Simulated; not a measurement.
# Cd2Ge2Li4S8, a composed functional: a self-consistent calculation at fixed positions

Program: an electronic-structure code (development build), plane waves with its own PAW datasets. The cell is disordered. It was generated, and needn't be a real material.

## Input

Lengths are in Å, energies in eV and positions fractional. Keys for the starting density, mixing and convergence are left out.

```yaml
crystal:
  lattice:
    - [7.133174, -2.385842, -0.876353]
    - [-0.033048, 7.513261, 0.525778]
    - [-1.124372, -0.52993, 7.097572]
  atoms:
    - { symbol: Cd, position: [0.73516, 0.303039, 0.16297] }
    - { symbol: Cd, position: [0.830406, 0.024535, 0.490827] }
    - { symbol: Ge, position: [0.268341, 0.374935, 0.664296] }
    - { symbol: Ge, position: [0.068709, 0.493144, 0.916918] }
    - { symbol: Li, position: [0.652434, 0.327634, 0.714571] }
    - { symbol: Li, position: [0.116643, 0.619575, 0.393319] }
    - { symbol: Li, position: [0.844812, 0.726329, 0.024693] }
    - { symbol: Li, position: [0.542859, 0.594003, 0.260046] }
    - { symbol: S, position: [0.886209, 0.101308, 0.91215] }
    - { symbol: S, position: [0.127788, 0.166855, 0.268144] }
    - { symbol: S, position: [0.497571, 0.958957, 0.851481] }
    - { symbol: S, position: [0.290805, 0.150967, 0.97442] }
    - { symbol: S, position: [0.104909, 0.84123, 0.713965] }
    - { symbol: S, position: [0.582052, 0.701779, 0.655685] }
    - { symbol: S, position: [0.371415, 0.004684, 0.477356] }
    - { symbol: S, position: [0.316989, 0.831695, 0.130084] }
kpoints:
  mp_grid: { grid: [3, 3, 3], shift: [0.0, 0.0, 0.5] }
magnetization:
  spin_polarized: false
scf:
  occupations: { method: fermi_dirac }
  lower_state_search: "off"
hamiltonian:
  pseudopotentials: { kind: paw }
  xc:
    exchange: { pbe: { weight: 1.0, kappa: 0.546, mu: 0.1213 } }
    correlation: lyp
basis:
  ecutwfc: 420
```

## Result

- Free energy: -32685.4626 eV per cell, -2042.8414 eV per atom (its zero depends on the PAW datasets)
- Energy extrapolated to zero smearing: -32685.3433 eV per cell
- Valence electrons: 128
- k-points at the start of the run: 14
- Spin: not polarised

Electrons near each atom are the smooth valence density's integral over a sphere (radii in Å: Cd 1.40, Ge 1.40, Li 1.40, S 1.32). The spheres may overlap, only waves up to 11 Å⁻¹ are summed, and the values aren't ionic charges.

| Atom | Electrons |
|---|---|
| Cd 1 | 18.59 |
| Cd 2 | 18.52 |
| Ge 3 | 12.46 |
| Ge 4 | 12.48 |
| Li 5 | 2.38 |
| Li 6 | 2.35 |
| Li 7 | 2.34 |
| Li 8 | 2.30 |
| S 9 | 5.05 |
| S 10 | 4.97 |
| S 11 | 4.96 |
| S 12 | 4.97 |
| S 13 | 5.00 |
| S 14 | 5.04 |
| S 15 | 4.94 |
| S 16 | 5.05 |

Long-wave Fourier components of the smooth valence density, as the integral over the cell of the density times exp(-iG·r), in electrons:

| h k l | d, Å | Re | Im |
|---|---|---|---|
| 0 1 0 | 7.091 | 8.39 | -23.1 |
| 0 0 1 | 6.971 | 1.83 | 6.06 |
| 1 0 0 | 6.925 | 11.7 | 4.93 |
| 1 -1 0 | 6.084 | -11.7 | 17.4 |
| 1 0 -1 | 5.684 | -16.3 | -5.12 |
| 0 1 -1 | 5.208 | -10.0 | -0.91 |
| 1 -1 -1 | 4.957 | -13.4 | -29.6 |
| 0 1 1 | 4.764 | -27.9 | -10.5 |
| 1 0 1 | 4.389 | 22.1 | -1.25 |
| 1 1 0 | 4.285 | 7.44 | 9.22 |
| 1 -1 1 | 4.285 | -35.8 | -3.49 |
| 1 1 -1 | 4.050 | 8.32 | 7.77 |
| 1 -2 0 | 3.703 | 7.03 | 2.38 |
| 2 -1 0 | 3.631 | -6.17 | 1.76 |

This state isn't known to be the ground state.
